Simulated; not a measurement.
# Ag2GdIn, PBEsol: a self-consistent calculation at fixed positions

Program: an electronic-structure code (development build), plane waves with its own PAW datasets. The cell is strained, with displaced atoms. It was generated, and needn't be a real material.

## Input

Lengths are in Å, energies in eV and positions fractional. Keys for the starting density, mixing and convergence are left out.

```yaml
crystal:
  lattice:
    - [0.021274, 3.454171, 3.446868]
    - [3.441035, -0.016377, 3.48452]
    - [3.46209, 3.512879, -0.037433]
  atoms:
    - { symbol: Ag, position: [0.217577, 0.286259, 0.279595] }
    - { symbol: Ag, position: [0.697256, 0.778608, 0.755377] }
    - { symbol: Gd, position: [0.041375, 0.005868, 0.961416] }
    - { symbol: In, position: [0.466323, 0.52664, 0.526333] }
kpoints:
  mp_grid: { grid: [5, 5, 5], shift: [0.0, 0.0, 0.0] }
magnetization:
  spin_polarized: false
scf:
  occupations: { method: tetrahedron }
  lower_state_search: "off"
hamiltonian:
  pseudopotentials: { kind: paw }
  xc: pbesol
basis:
  ecutwfc: 420
```

## Result

- Free energy: -29791.1627 eV per cell, -7447.7907 eV per atom (its zero depends on the PAW datasets)
- Valence electrons: 69
- k-points at the start of the run: 63
- Spin: not polarised

Electrons near each atom are the smooth valence density's integral over a sphere (radii in Å: Ag 1.40, Gd 1.40, In 1.40). The spheres may overlap, only waves up to 11 Å⁻¹ are summed, and the values aren't ionic charges.

| Atom | Electrons |
|---|---|
| Ag 1 | 18.15 |
| Ag 2 | 18.18 |
| Gd 3 | 15.98 |
| In 4 | 11.52 |

Long-wave Fourier components of the smooth valence density, as its integral over the cell times exp(-iG·r), in electrons:

| h k l | d, Å | Re | Im |
|---|---|---|---|
| 0 0 1 | 4.054 | 1.06 | 4.94 |
| 0 1 0 | 4.021 | 2.99 | 1.24 |
| 1 1 1 | 3.997 | 8.48 | 0.21 |
| 1 0 0 | 3.964 | 1.47 | -5.79 |
| 1 0 1 | 3.491 | -6.87 | -4.16 |
| 1 1 0 | 3.484 | -7.84 | -4.87 |
| 0 1 1 | 3.441 | -6.71 | 8.15 |
| 0 1 -1 | 2.493 | 36.1 | -4.45 |
| 1 1 2 | 2.466 | 34.8 | -3.33 |
| 1 2 1 | 2.448 | 34.5 | -7.65 |
| 1 0 -1 | 2.448 | 32.8 | 5.90 |
| 2 1 1 | 2.440 | 34.2 | 2.41 |
| 1 -1 0 | 2.436 | 32.7 | 9.90 |
| 1 0 2 | 2.122 | 5.83 | 2.41 |

This state isn't known to be the ground state.
